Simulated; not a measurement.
# Sc2Br4, a composed functional: a self-consistent calculation at fixed positions

Program: an electronic-structure code (development build), plane waves with its own PAW datasets. The cell is a known structure type with other elements put in, then strained and with its atoms displaced. It was generated, and needn't be a real material.

## Input

Lengths are in Å, energies in eV and positions fractional. Keys for the starting density, mixing and convergence are left out.

```yaml
crystal:
  lattice:
    - [6.692824, -0.010131, 0.026297]
    - [-0.010589, 6.939419, -0.010766]
    - [0.017333, -0.006789, 4.315071]
  atoms:
    - { symbol: Sc, position: [0.033279, 0.950046, 0.040294] }
    - { symbol: Sc, position: [0.51116, 0.525051, 0.530744] }
    - { symbol: Br, position: [0.238842, 0.333322, 0.990859] }
    - { symbol: Br, position: [0.757425, 0.675072, 0.027507] }
    - { symbol: Br, position: [0.815555, 0.149858, 0.525681] }
    - { symbol: Br, position: [0.199239, 0.82808, 0.455869] }
kpoints:
  mp_grid: { grid: [3, 3, 4], shift: [0.5, 0.5, 0.0] }
magnetization:
  spin_polarized: false
scf:
  occupations: { method: fermi_dirac, width: 0.08 }
  lower_state_search: "off"
hamiltonian:
  pseudopotentials: { kind: paw }
  xc: { exchange: r2scan, correlation: pbesol }
basis:
  ecutwfc: 500
```

## Result

- Free energy: -15492.4652 eV per cell, -2582.0775 eV per atom (its zero depends on the PAW datasets)
- Energy extrapolated to zero smearing: -15492.3604 eV per cell
- Valence electrons: 50
- k-points at the start of the run: 19
- Spin: not polarised

Electrons near each atom are the smooth valence density's integral over a sphere (radii in Å: Sc 1.40, Br 1.40). The spheres may overlap, only waves up to 11 Å⁻¹ are summed, and the values aren't ionic charges.

| Atom | Electrons |
|---|---|
| Sc 1 | 9.56 |
| Sc 2 | 9.23 |
| Br 3 | 6.09 |
| Br 4 | 6.17 |
| Br 5 | 6.11 |
| Br 6 | 6.30 |

Long-wave Fourier components of the smooth valence density, as its integral over the cell times exp(-iG·r), in electrons:

| h k l | d, Å | Re | Im |
|---|---|---|---|
| 0 1 0 | 6.939 | 0.31 | 4.87 |
| 1 0 0 | 6.693 | 4.78 | -1.45 |
| 1 -1 0 | 4.825 | 18.0 | -2.29 |
| 1 1 0 | 4.810 | 17.1 | -0.57 |
| 0 0 1 | 4.315 | 0.12 | -1.56 |
| 0 1 -1 | 3.669 | 3.23 | 4.02 |
| 0 1 1 | 3.659 | 8.49 | -2.14 |
| 1 0 1 | 3.640 | 10.3 | -5.26 |
| 1 0 -1 | 3.614 | 12.7 | 1.29 |
| 0 2 0 | 3.470 | 5.28 | 1.70 |
| 2 0 0 | 3.346 | 1.07 | -3.41 |
| 1 -1 1 | 3.229 | 5.85 | -4.22 |
| 1 1 1 | 3.218 | -12.1 | 1.64 |
| 1 1 -1 | 3.206 | -11.8 | 2.63 |

This state isn't known to be the ground state.
